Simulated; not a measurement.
# Mg2I4O8, LDA: a self-consistent calculation at fixed positions

Program: an electronic-structure code (development build), plane waves with its own PAW datasets. The cell is a slab in vacuum. It was generated, and needn't be a real material.

## Input

Lengths are in Å, energies in eV and positions fractional. Keys for the starting density, mixing and convergence are left out.

```yaml
crystal:
  lattice:
    - [7.083378, 0.0, 0.0]
    - [3.473453, 6.177671, 0.0]
    - [0.0, 0.0, 22.28439483]
  atoms:
    - { symbol: Mg, position: [0.312389, 0.296346, 0.50643936] }
    - { symbol: Mg, position: [0.966904, 0.962147, 0.44235122] }
    - { symbol: I, position: [0.813331, 0.783616, 0.59942337] }
    - { symbol: I, position: [0.648991, 0.630695, 0.47382283] }
    - { symbol: I, position: [0.814683, 0.276121, 0.6013764] }
    - { symbol: I, position: [0.317455, 0.791659, 0.60304352] }
    - { symbol: O, position: [0.489673, 0.483052, 0.54180005] }
    - { symbol: O, position: [0.977241, 0.954708, 0.54651877] }
    - { symbol: O, position: [0.494568, 0.923399, 0.54369563] }
    - { symbol: O, position: [0.33726, 0.782791, 0.40567655] }
    - { symbol: O, position: [0.29584, 0.305383, 0.39695649] }
    - { symbol: O, position: [0.781669, 0.788133, 0.40387301] }
    - { symbol: O, position: [0.941109, 0.467397, 0.53995669] }
    - { symbol: O, position: [0.780133, 0.336517, 0.40626468] }
kpoints:
  mp_grid: { grid: [3, 3, 1], shift: [0.0, 0.0, 0.0] }
magnetization:
  spin_polarized: false
scf:
  occupations: { method: fermi_dirac }
hamiltonian:
  pseudopotentials: { kind: paw }
  xc: lda
basis:
  ecutwfc: 420
```

## Result

- Free energy: -37640.3053 eV per cell, -2688.5932 eV per atom (its zero depends on the PAW datasets)
- Energy extrapolated to zero smearing: -37639.9836 eV per cell
- Valence electrons: 136
- k-points at the start of the run: 5
- Spin: not polarised

Electrons near each atom are the smooth valence density's integral over a sphere (radii in Å: Mg 1.40, I 1.40, O 0.95). The spheres may overlap, only waves up to 11 Å⁻¹ are summed, and the values aren't ionic charges.

| Atom | Electrons |
|---|---|
| Mg 1 | 8.57 |
| Mg 2 | 8.60 |
| I 3 | 14.87 |
| I 4 | 14.64 |
| I 5 | 14.85 |
| I 6 | 14.86 |
| O 7 | 5.44 |
| O 8 | 5.43 |
| O 9 | 5.46 |
| O 10 | 5.24 |
| O 11 | 5.14 |
| O 12 | 5.27 |
| O 13 | 5.45 |
| O 14 | 5.26 |

Long-wave Fourier components of the smooth valence density, as its integral over the cell times exp(-iG·r), in electrons:

| h k l | d, Å | Re | Im |
|---|---|---|---|
| 0 0 1 | 22.284 | -119 | 16.5 |
| 0 0 2 | 11.142 | 74.3 | -25.4 |
| 0 0 3 | 7.428 | -21.1 | 23.5 |
| 0 1 0 | 6.178 | -2.57 | 21.5 |
| 1 0 0 | 6.174 | -0.80 | 22.0 |
| 1 1 0 | 6.116 | 9.67 | -18.1 |
| 0 1 1 | 5.953 | -2.46 | -15.5 |
| 0 1 -1 | 5.953 | 9.21 | -20.9 |
| 1 0 1 | 5.950 | -3.54 | -16.2 |
| 1 0 -1 | 5.950 | 6.94 | -21.7 |
| 1 1 1 | 5.898 | -3.29 | 21.8 |
| 1 1 -1 | 5.898 | -10.9 | 9.91 |
| 0 0 4 | 5.571 | -21.2 | -13.4 |
| 0 1 2 | 5.403 | 2.73 | 5.74 |

This state isn't known to be the ground state.
